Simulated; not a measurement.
# Sr4Pd4Al2, r2SCAN0: a self-consistent calculation at fixed positions

Program: an electronic-structure code (development build), plane waves with its own PAW datasets. The cell is strained, with displaced atoms. It was generated, and needn't be a real material.

## Input

Lengths are in Å, energies in eV and positions fractional. Keys for the starting density, mixing and convergence are left out.

```yaml
crystal:
  lattice:
    - [-5.198768, 0.007606, 3.039027]
    - [5.184512, -0.007561, 3.014461]
    - [-0.018474, 7.750977, 3.026802]
  atoms:
    - { symbol: Sr, position: [0.305687, 0.656915, 0.108458] }
    - { symbol: Sr, position: [0.770677, 0.443374, 0.91056] }
    - { symbol: Sr, position: [0.356039, 0.51903, 0.593734] }
    - { symbol: Sr, position: [0.164273, 0.009827, 0.391734] }
    - { symbol: Pd, position: [0.712304, 0.013661, 0.245717] }
    - { symbol: Pd, position: [0.307093, 0.983507, 0.733927] }
    - { symbol: Pd, position: [0.877011, 0.993893, 0.733443] }
    - { symbol: Pd, position: [0.759336, 0.557699, 0.263568] }
    - { symbol: Al, position: [0.008064, 0.012591, 0.990321] }
    - { symbol: Al, position: [0.771977, 0.26438, 0.471424] }
kpoints:
  mp_grid: { grid: [2, 2, 1], shift: [0, 0, 0] }
magnetization:
  spin_polarized: false
scf:
  occupations: { method: fermi_dirac, width: 0.0121 }
hamiltonian:
  pseudopotentials: { kind: paw }
  xc: r2scan0
basis:
  ecutwfc: 500
```

## Result

The hybrid ran on the mesh above. Its free energy and density were then corrected to a 4×4×3 mesh, by adding the change that an r2SCAN run showed between the two meshes.

- Free energy: -43244.8171 eV per cell, -4324.4817 eV per atom (its zero depends on the PAW datasets)
- Valence electrons: 118
- k-points at the start of the run: 4
- Spin: not polarised

Electrons near each atom are the smooth valence density's integral over a sphere (radii in Å: Sr 1.40, Pd 1.40, Al 1.40). The spheres may overlap, only waves up to 11 Å⁻¹ are summed, and the values aren't ionic charges.

| Atom | Electrons |
|---|---|
| Sr 1 | 8.05 |
| Sr 2 | 8.04 |
| Sr 3 | 8.07 |
| Sr 4 | 8.07 |
| Pd 5 | 17.41 |
| Pd 6 | 17.40 |
| Pd 7 | 17.46 |
| Pd 8 | 17.48 |
| Al 9 | 2.19 |
| Al 10 | 2.23 |

Long-wave Fourier components of the smooth valence density, as its integral over the cell times exp(-iG·r), in electrons:

| h k l | d, Å | Re | Im |
|---|---|---|---|
| 0 0 1 | 7.751 | -4.30 | -1.85 |
| 1 -1 0 | 5.192 | 4.49 | -3.82 |
| 1 0 1 | 4.967 | 25.9 | 13.5 |
| 1 0 0 | 4.962 | 2.59 | 16.9 |
| 0 1 0 | 4.948 | 22.6 | 8.32 |
| 0 1 1 | 4.944 | -2.03 | 23.0 |
| 1 -1 1 | 4.319 | -6.30 | 5.92 |
| 1 -1 -1 | 4.308 | -12.5 | -4.72 |
| 0 0 2 | 3.876 | -45.0 | -3.57 |
| 1 0 2 | 3.682 | -14.3 | -15.6 |
| 1 0 -1 | 3.677 | -23.0 | 1.51 |
| 0 1 -1 | 3.675 | -11.8 | -16.5 |
| 0 1 2 | 3.669 | -23.1 | -5.33 |
| 1 -1 2 | 3.110 | 14.2 | 3.39 |

This state isn't known to be the ground state.
